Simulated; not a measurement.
# Dy4Pd4Pb2, r2SCAN: a self-consistent calculation at fixed positions

Program: an electronic-structure code (development build), plane waves with its own PAW datasets. The cell is a known structure type with other elements put in, at an estimated volume. It was generated, and needn't be a real material.

## Input

Lengths are in Å, energies in eV and positions fractional. Keys for the starting density, mixing and convergence are left out.

```yaml
crystal:
  lattice:
    - [7.78877262, 0.0, 0.0]
    - [0.0, 7.78877262, 0.0]
    - [0.0, 0.0, 3.64994277]
  atoms:
    - { symbol: Dy, position: [0.1692, 0.6692, 0.5] }
    - { symbol: Dy, position: [0.3308, 0.1692, 0.5] }
    - { symbol: Dy, position: [0.8308, 0.3308, 0.5] }
    - { symbol: Dy, position: [0.6692, 0.8308, 0.5] }
    - { symbol: Pd, position: [0.3711, 0.8711, 0.0] }
    - { symbol: Pd, position: [0.1289, 0.3711, 0.0] }
    - { symbol: Pd, position: [0.6289, 0.1289, 0.0] }
    - { symbol: Pd, position: [0.8711, 0.6289, 0.0] }
    - { symbol: Pb, position: [0.0, 0.0, 0.0] }
    - { symbol: Pb, position: [0.5, 0.5, 0.0] }
kpoints:
  mp_grid: { grid: [3, 3, 5], shift: [0.0, 0.0, 0.0] }
magnetization:
  spin_polarized: false
scf:
  occupations: { method: fermi_dirac }
  lower_state_search: standard
hamiltonian:
  pseudopotentials: { kind: paw }
  xc: r2scan
basis:
  ecutwfc: 500
```

## Result

- Free energy: -94247.0164 eV per cell, -9424.7016 eV per atom (its zero depends on the PAW datasets)
- Energy extrapolated to zero smearing: -94246.3962 eV per cell
- Valence electrons: 180
- k-points at the start of the run: 23 (the crystal's symmetry wasn't imposed)
- Spin: not polarised

Electrons near each atom are the smooth valence density's integral over a sphere (radii in Å: Dy 1.40, Pd 1.40, Pb 1.40). The spheres may overlap, only waves up to 11 Å⁻¹ are summed, and the values aren't ionic charges.

| Atom | Electrons |
|---|---|
| Dy 1 | 17.90 |
| Dy 2 | 17.90 |
| Dy 3 | 17.90 |
| Dy 4 | 17.90 |
| Pd 5 | 17.42 |
| Pd 6 | 17.42 |
| Pd 7 | 17.42 |
| Pd 8 | 17.42 |
| Pb 9 | 12.11 |
| Pb 10 | 12.11 |

Long-wave Fourier components of the smooth valence density, as its integral over the cell times exp(-iG·r), in electrons:

| h k l | d, Å | Re | Im |
|---|---|---|---|
| 1 1 0 | 5.508 | -23.2 | 0.00 |
| 1 -1 0 | 5.508 | -23.2 | 0.00 |
| 0 2 0 | 3.894 | -15.0 | 0.00 |
| 2 0 0 | 3.894 | -15.0 | 0.00 |
| 0 0 1 | 3.650 | 14.6 | 0.00 |
| 1 2 0 | 3.483 | -3.69 | 0.00 |
| 1 -2 0 | 3.483 | 3.72 | 0.00 |
| 2 1 0 | 3.483 | 3.72 | 0.00 |
| 2 -1 0 | 3.483 | -3.69 | 0.00 |
| 1 1 1 | 3.042 | 4.80 | 0.00 |
| 1 1 -1 | 3.042 | 4.80 | 0.00 |
| 1 -1 1 | 3.042 | 4.80 | 0.00 |
| 1 -1 -1 | 3.042 | 4.80 | 0.00 |
| 2 2 0 | 2.754 | 27.0 | 0.00 |

This state isn't known to be the ground state.
